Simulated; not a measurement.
# NaYbSe2, PBE: a self-consistent calculation at fixed positions

Program: an electronic-structure code (development build), plane waves with its own PAW datasets. The cell matches entry 8100306 of the Crystallography Open Database, at 1.041 times its volume per atom.

## Input

Lengths are in Å, energies in eV and positions fractional. Keys for the starting density, mixing and convergence are left out.

```yaml
crystal:
  lattice:
    - [2.055879, 3.560885, 0.0]
    - [-2.055879, 3.560885, 0.0]
    - [0.0, -2.37392, 7.017801]
  atoms:
    - { symbol: Na, position: [0.0, 0.0, 0.0] }
    - { symbol: Yb, position: [0.5, 0.5, 0.5] }
    - { symbol: Se, position: [0.24238, 0.24238, 0.72714] }
    - { symbol: Se, position: [0.75762, 0.75762, 0.27286] }
kpoints:
  mp_grid: { grid: [5, 5, 3], shift: [0.0, 0.0, 0.5] }
magnetization:
  spin_polarized: false
scf:
  occupations: { method: fermi_dirac }
  lower_state_search: "off"
hamiltonian:
  pseudopotentials: { kind: paw }
  xc: pbe
basis:
  ecutwfc: 420
```

## Result

- Free energy: -26225.5102 eV per cell, -6556.3775 eV per atom (its zero depends on the PAW datasets)
- Energy extrapolated to zero smearing: -26225.4164 eV per cell
- Valence electrons: 65
- k-points at the start of the run: 24
- Spin: not polarised

Electrons near each atom are the smooth valence density's integral over a sphere (radii in Å: Na 1.40, Yb 1.40, Se 1.40). The spheres may overlap, only waves up to 11 Å⁻¹ are summed, and the values aren't ionic charges.

| Atom | Electrons |
|---|---|
| Na 1 | 8.24 |
| Yb 2 | 21.96 |
| Se 3 | 15.05 |
| Se 4 | 15.05 |

Long-wave Fourier components of the smooth valence density, as its integral over the cell times exp(-iG·r), in electrons:

| h k l | d, Å | Re | Im |
|---|---|---|---|
| 0 0 1 | 7.018 | -17.9 | 0.00 |
| 1 1 -1 | 3.511 | -9.58 | 0.00 |
| 0 1 0 | 3.511 | -9.58 | 0.00 |
| 1 0 0 | 3.511 | -9.58 | 0.00 |
| 0 0 2 | 3.509 | 1.82 | 0.00 |
| 0 1 -1 | 3.373 | 1.00 | 0.00 |
| 1 0 -1 | 3.373 | 1.00 | 0.00 |
| 1 1 0 | 3.373 | 1.00 | 0.00 |
| 0 1 1 | 2.949 | 44.0 | 0.00 |
| 1 0 1 | 2.949 | 44.0 | 0.00 |
| 1 1 -2 | 2.949 | 44.0 | 0.00 |
| 0 1 -2 | 2.719 | -4.17 | 0.00 |
| 1 0 -2 | 2.719 | -4.17 | 0.00 |
| 1 1 1 | 2.719 | -4.17 | 0.00 |

This state isn't known to be the ground state.
